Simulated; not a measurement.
# Cr6Tl2, PBE with spin-orbit coupling: a self-consistent calculation at fixed positions

Program: an electronic-structure code (development build), plane waves with its own PAW datasets. The cell is a known structure type with other elements put in, at an estimated volume. It was generated, and needn't be a real material.

## Input

Lengths are in Å, energies in eV and positions fractional. Keys for the starting density, mixing and convergence are left out.

```yaml
crystal:
  lattice:
    - [5.013043, 0.0, 0.0]
    - [0.0, 5.013043, 0.0]
    - [0.0, 0.0, 5.013043]
  atoms:
    - { symbol: Cr, position: [0.25, 0.0, 0.5] }
    - { symbol: Cr, position: [0.5, 0.75, 0.0] }
    - { symbol: Cr, position: [0.75, 0.0, 0.5] }
    - { symbol: Cr, position: [0.5, 0.25, 0.0] }
    - { symbol: Cr, position: [0.0, 0.5, 0.75] }
    - { symbol: Cr, position: [0.0, 0.5, 0.25] }
    - { symbol: Tl, position: [0.0, 0.0, 0.0] }
    - { symbol: Tl, position: [0.5, 0.5, 0.5] }
kpoints:
  mp_grid: { grid: [4, 4, 4], shift: [0.0, 0.0, 0.0] }
magnetization:
  noncollinear: true
  spin_orbit: true
scf:
  occupations: { method: gaussian, width: 0.0921 }
hamiltonian:
  pseudopotentials: { kind: paw_fr }
  xc: pbe
basis:
  ecutwfc: 420
```

## Result

- Free energy: -43221.0916 eV per cell, -5402.6364 eV per atom (its zero depends on the PAW datasets)
- Energy extrapolated to zero smearing: -43221.0757 eV per cell
- Valence electrons: 110
- k-points at the start of the run: 10
- Spin: spinor wavefunctions, with every site's spin moment under 0.01 μB

Electrons near each atom are the smooth valence density's integral over a sphere (radii in Å: Cr 1.40, Tl 1.40). The spheres may overlap, only waves up to 11 Å⁻¹ are summed, and the values aren't ionic charges.

| Atom | Electrons |
|---|---|
| Cr 1 | 13.30 |
| Cr 2 | 13.30 |
| Cr 3 | 13.30 |
| Cr 4 | 13.30 |
| Cr 5 | 13.30 |
| Cr 6 | 13.30 |
| Tl 7 | 11.68 |
| Tl 8 | 11.68 |

Long-wave Fourier components of the smooth valence density, as its integral over the cell times exp(-iG·r), in electrons:

| h k l | d, Å | Re | Im |
|---|---|---|---|
| 0 1 1 | 3.545 | -4.52 | 0.00 |
| 0 1 -1 | 3.545 | -4.52 | 0.00 |
| 1 0 1 | 3.545 | -4.52 | 0.00 |
| 1 0 -1 | 3.545 | -4.52 | 0.00 |
| 1 1 0 | 3.545 | -4.52 | 0.00 |
| 1 -1 0 | 3.545 | -4.52 | 0.00 |
| 0 0 2 | 2.506 | 27.4 | 0.00 |
| 0 2 0 | 2.506 | 27.4 | 0.00 |
| 2 0 0 | 2.506 | 27.4 | 0.00 |
| 0 1 2 | 2.242 | 29.4 | 0.00 |
| 0 1 -2 | 2.242 | 29.4 | 0.00 |
| 0 2 1 | 2.242 | -29.4 | 0.00 |
| 0 2 -1 | 2.242 | -29.4 | 0.00 |
| 1 0 2 | 2.242 | -29.4 | 0.00 |

This state isn't known to be the ground state.
